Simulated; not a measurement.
# Li2GeTeO6, r2SCAN: a self-consistent calculation at fixed positions

Program: an electronic-structure code (development build), plane waves with its own PAW datasets. The cell matches entry 7710433 of the Crystallography Open Database, at 1.008 times its volume per atom.

## Input

Lengths are in Å, energies in eV and positions fractional. Keys for the starting density, mixing and convergence are left out.

```yaml
crystal:
  lattice:
    - [2.505026, 4.338829, 0.0]
    - [-2.505026, 4.338829, 0.0]
    - [0.0, -2.892553, 4.791769]
  atoms:
    - { symbol: Li, position: [0.30167, 0.30167, 0.90501] }
    - { symbol: Li, position: [0.03233, 0.03233, 0.09699] }
    - { symbol: Ge, position: [0.50701, 0.50701, 0.52103] }
    - { symbol: Te, position: [0.82695, 0.82695, 0.48085] }
    - { symbol: O, position: [0.873, 0.617, 0.725] }
    - { symbol: O, position: [0.235, 0.873, 0.725] }
    - { symbol: O, position: [0.617, 0.235, 0.725] }
    - { symbol: O, position: [0.103, 0.455, 0.275] }
    - { symbol: O, position: [0.717, 0.103, 0.275] }
    - { symbol: O, position: [0.455, 0.717, 0.275] }
kpoints:
  mp_grid: { grid: [4, 4, 4], shift: [0.0, 0.0, 0.5] }
magnetization:
  spin_polarized: false
scf:
  occupations: { method: fermi_dirac }
  lower_state_search: "off"
hamiltonian:
  pseudopotentials: { kind: paw }
  xc: r2scan
basis:
  ecutwfc: 500
```

## Result

- Free energy: -15121.2805 eV per cell, -1512.1281 eV per atom (its zero depends on the PAW datasets)
- Energy extrapolated to zero smearing: -15121.2805 eV per cell
- Valence electrons: 72
- k-points at the start of the run: 12
- Spin: not polarised

Electrons near each atom are the smooth valence density's integral over a sphere (radii in Å: Li 1.40, Ge 1.40, Te 1.40, O 0.95). The spheres may overlap, only waves up to 11 Å⁻¹ are summed, and the values aren't ionic charges.

| Atom | Electrons |
|---|---|
| Li 1 | 3.03 |
| Li 2 | 3.10 |
| Ge 3 | 14.37 |
| Te 4 | 15.34 |
| O 5 | 5.81 |
| O 6 | 5.81 |
| O 7 | 5.81 |
| O 8 | 5.81 |
| O 9 | 5.81 |
| O 10 | 5.81 |

Long-wave Fourier components of the smooth valence density, as its integral over the cell times exp(-iG·r), in electrons:

| h k l | d, Å | Re | Im |
|---|---|---|---|
| 0 0 1 | 4.792 | -24.8 | 0.05 |
| 0 1 0 | 4.154 | -5.88 | 10.6 |
| 1 0 0 | 4.154 | -5.88 | 10.6 |
| 1 1 -1 | 4.154 | -5.88 | -10.6 |
| 0 1 -1 | 3.715 | 6.35 | -10.7 |
| 1 0 -1 | 3.715 | 6.35 | -10.7 |
| 1 1 0 | 3.715 | 6.35 | 10.7 |
| 0 1 1 | 2.768 | 6.57 | -11.1 |
| 1 0 1 | 2.768 | 6.57 | -11.1 |
| 1 1 -2 | 2.768 | 6.57 | 11.1 |
| 1 -1 0 | 2.505 | 8.41 | 0.09 |
| 1 2 -1 | 2.505 | 8.41 | 0.09 |
| 2 1 -1 | 2.505 | 8.41 | -0.09 |
| 0 1 -2 | 2.397 | -3.22 | 3.86 |

This state isn't known to be the ground state.
